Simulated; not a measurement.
# Au2ZnIn, BLYP: a self-consistent calculation at fixed positions

Program: an electronic-structure code (development build), plane waves with its own PAW datasets. The cell is a known structure type with other elements put in, at an estimated volume, with no exact symmetry. It was generated, and needn't be a real material.

## Input

Lengths are in Å, energies in eV and positions fractional. Keys for the starting density, mixing and convergence are left out.

```yaml
crystal:
  lattice:
    - [0.00351297, 3.4727418, 3.50265643]
    - [3.4938491, 0.00618352, 3.49998588]
    - [3.48689633, 3.46311848, 0.0131363]
  atoms:
    - { symbol: Au, position: [0.173467, 0.304345, 0.178712] }
    - { symbol: Au, position: [0.83489, 0.812523, 0.699393] }
    - { symbol: Zn, position: [0.418926, 0.522013, 0.618208] }
    - { symbol: In, position: [0.875206, 0.037331, 0.05989] }
kpoints:
  mp_grid: { grid: [5, 5, 5], shift: [0.5, 0.0, 0.0] }
magnetization:
  spin_polarized: false
scf:
  occupations: { method: fermi_dirac, width: 0.0115 }
  lower_state_search: "off"
hamiltonian:
  pseudopotentials: { kind: paw }
  xc: blyp
basis:
  ecutwfc: 420
```

## Result

- Free energy: -35293.6935 eV per cell, -8823.4234 eV per atom (its zero depends on the PAW datasets)
- Energy extrapolated to zero smearing: -35293.6929 eV per cell
- Valence electrons: 63
- k-points at the start of the run: 63
- Spin: not polarised

Electrons near each atom are the smooth valence density's integral over a sphere (radii in Å: Au 1.40, Zn 1.40, In 1.40). The spheres may overlap, only waves up to 11 Å⁻¹ are summed, and the values aren't ionic charges.

| Atom | Electrons |
|---|---|
| Au 1 | 17.94 |
| Au 2 | 17.94 |
| Zn 3 | 11.42 |
| In 4 | 11.52 |

Long-wave Fourier components of the smooth valence density, as its integral over the cell times exp(-iG·r), in electrons:

| h k l | d, Å | Re | Im |
|---|---|---|---|
| 1 1 1 | 4.030 | -16.0 | 5.28 |
| 1 0 0 | 4.025 | 12.1 | 1.48 |
| 0 1 0 | 4.021 | 0.21 | -1.11 |
| 0 0 1 | 4.010 | 3.32 | 3.79 |
| 1 1 0 | 3.495 | -5.29 | 16.5 |
| 0 1 1 | 3.489 | -13.5 | -12.3 |
| 1 0 1 | 3.465 | -4.14 | -6.46 |
| 1 2 1 | 2.473 | 27.1 | -9.76 |
| 2 1 1 | 2.466 | 19.5 | 5.76 |
| 1 0 -1 | 2.465 | 20.5 | 5.86 |
| 1 -1 0 | 2.460 | 25.0 | 15.4 |
| 1 1 2 | 2.457 | 23.2 | -2.48 |
| 0 1 -1 | 2.455 | 26.0 | -7.83 |
| 2 2 1 | 2.110 | 9.88 | -2.13 |

This state isn't known to be the ground state.
